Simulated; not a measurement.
# F8V2, a composed functional: a self-consistent calculation at fixed positions

Program: an electronic-structure code (development build), plane waves with its own PAW datasets. The cell is a slab in vacuum. It was generated, and needn't be a real material.

## Input

Lengths are in Å, energies in eV and positions fractional. Keys for the starting density, mixing and convergence are left out.

```yaml
crystal:
  lattice:
    - [5.300725, 0.0, 0.0]
    - [-2.708867, -7.041758, 0.0]
    - [0.0, 0.0, 20.12249395]
  atoms:
    - { symbol: F, position: [0.68005, 0.356003, 0.43983826] }
    - { symbol: F, position: [0.537643, 0.549479, 0.54620886] }
    - { symbol: F, position: [0.612822, 0.171534, 0.56658204] }
    - { symbol: F, position: [0.716735, 0.93896, 0.47874614] }
    - { symbol: V, position: [0.016691, 0.979138, 0.42637548] }
    - { symbol: V, position: [0.997448, 0.491399, 0.42241285] }
    - { symbol: F, position: [0.070946, 0.245462, 0.43404194] }
    - { symbol: F, position: [0.064153, 0.522219, 0.50680132] }
    - { symbol: F, position: [0.152842, 0.258697, 0.57758715] }
    - { symbol: F, position: [0.186131, 0.973834, 0.4970609] }
kpoints:
  mp_grid: { grid: [4, 3, 1], shift: [0.0, 0.5, 0.0] }
magnetization:
  spin_polarized: false
scf:
  occupations: { method: fermi_dirac, width: 0.0145 }
  lower_state_search: "off"
hamiltonian:
  pseudopotentials: { kind: paw }
  xc: { exchange: rpw86, correlation: pbe }
efield:
  axis: 3
  dipole_correction: true
basis:
  ecutwfc: 420
```

## Result

- Free energy: -12377.1197 eV per cell, -1237.7120 eV per atom (its zero depends on the PAW datasets)
- Energy extrapolated to zero smearing: -12377.1052 eV per cell
- Valence electrons: 82
- k-points at the start of the run: 7
- Spin: not polarised

Electrons near each atom are the smooth valence density's integral over a sphere (radii in Å: F 0.96, V 1.40). The spheres may overlap, only waves up to 11 Å⁻¹ are summed, and the values aren't ionic charges.

| Atom | Electrons |
|---|---|
| F 1 | 6.71 |
| F 2 | 6.37 |
| F 3 | 6.33 |
| F 4 | 6.58 |
| V 5 | 12.94 |
| V 6 | 13.25 |
| F 7 | 6.68 |
| F 8 | 6.59 |
| F 9 | 6.30 |
| F 10 | 6.63 |

Long-wave Fourier components of the smooth valence density, as its integral over the cell times exp(-iG·r), in electrons:

| h k l | d, Å | Re | Im |
|---|---|---|---|
| 0 0 1 | 20.122 | -75.6 | -9.34 |
| 0 0 2 | 10.061 | 58.4 | 16.1 |
| 0 1 0 | 7.042 | -1.48 | -17.0 |
| 0 0 3 | 6.707 | -34.9 | -18.7 |
| 0 1 1 | 6.646 | 2.18 | 14.8 |
| 0 1 -1 | 6.646 | -0.06 | 15.2 |
| 0 1 2 | 5.769 | -1.53 | -8.47 |
| 0 1 -2 | 5.769 | 1.68 | -10.1 |
| 0 0 4 | 5.031 | 10.8 | 17.2 |
| 1 -1 0 | 4.974 | 1.73 | 1.69 |
| 1 0 0 | 4.947 | 23.4 | 0.58 |
| 0 1 3 | 4.857 | -0.43 | -0.79 |
| 0 1 -3 | 4.857 | -2.81 | 3.24 |
| 1 -1 1 | 4.829 | -2.70 | -0.01 |

This state isn't known to be the ground state.
